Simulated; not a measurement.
# Cs2YCl6Na, r2SCAN: a self-consistent calculation at fixed positions

Program: an electronic-structure code (development build), plane waves with its own PAW datasets. The cell matches entry 4344487 of the Crystallography Open Database, at 1.047 times its volume per atom.

## Input

Lengths are in Å, energies in eV and positions fractional. Keys for the starting density, mixing and convergence are left out.

```yaml
crystal:
  lattice:
    - [0.0, 5.45239, 5.45239]
    - [5.45239, 0.0, 5.45239]
    - [5.45239, 5.45239, 0.0]
  atoms:
    - { symbol: Cs, position: [0.25, 0.25, 0.25] }
    - { symbol: Cs, position: [0.75, 0.75, 0.75] }
    - { symbol: "Y", position: [0.0, 0.0, 0.0] }
    - { symbol: Cl, position: [0.7561, 0.2439, 0.2439] }
    - { symbol: Cl, position: [0.2439, 0.7561, 0.2439] }
    - { symbol: Cl, position: [0.2439, 0.7561, 0.7561] }
    - { symbol: Cl, position: [0.7561, 0.2439, 0.7561] }
    - { symbol: Cl, position: [0.2439, 0.2439, 0.7561] }
    - { symbol: Cl, position: [0.7561, 0.7561, 0.2439] }
    - { symbol: Na, position: [0.5, 0.5, 0.5] }
kpoints:
  mp_grid: { grid: [3, 3, 3], shift: [0.0, 0.0, 0.0] }
magnetization:
  spin_polarized: false
scf:
  occupations: { method: cold, width: 0.0535 }
  lower_state_search: "off"
hamiltonian:
  pseudopotentials: { kind: paw }
  xc: r2scan
basis:
  ecutwfc: 500
```

## Result

- Free energy: -23246.0346 eV per cell, -2324.6035 eV per atom (its zero depends on the PAW datasets)
- Energy extrapolated to zero smearing: -23246.0346 eV per cell
- Valence electrons: 80
- k-points at the start of the run: 4
- Spin: not polarised

Electrons near each atom are the smooth valence density's integral over a sphere (radii in Å: Cs 1.40, Y 1.40, Cl 1.28, Na 1.40). The spheres may overlap, only waves up to 11 Å⁻¹ are summed, and the values aren't ionic charges.

| Atom | Electrons |
|---|---|
| Cs 1 | 6.66 |
| Cs 2 | 6.66 |
| Y 3 | 8.73 |
| Cl 4 | 6.25 |
| Cl 5 | 6.25 |
| Cl 6 | 6.25 |
| Cl 7 | 6.25 |
| Cl 8 | 6.25 |
| Cl 9 | 6.25 |
| Na 10 | 8.23 |

Long-wave Fourier components of the smooth valence density, as its integral over the cell times exp(-iG·r), in electrons:

| h k l | d, Å | Re | Im |
|---|---|---|---|
| 0 0 1 | 6.296 | 2.03 | 0.00 |
| 0 1 0 | 6.296 | 2.03 | 0.00 |
| 1 0 0 | 6.296 | 2.03 | 0.00 |
| 1 1 1 | 6.296 | 2.03 | 0.00 |
| 0 1 1 | 5.452 | 15.4 | 0.00 |
| 1 0 1 | 5.452 | 15.4 | 0.00 |
| 1 1 0 | 5.452 | 15.4 | 0.00 |
| 0 1 -1 | 3.855 | 13.3 | 0.00 |
| 1 0 -1 | 3.855 | 13.3 | 0.00 |
| 1 1 2 | 3.855 | 13.3 | 0.00 |
| 1 2 1 | 3.855 | 13.3 | 0.00 |
| 1 -1 0 | 3.855 | 13.3 | 0.00 |
| 2 1 1 | 3.855 | 13.3 | 0.00 |
| 0 1 2 | 3.288 | -1.50 | 0.00 |

This state isn't known to be the ground state.
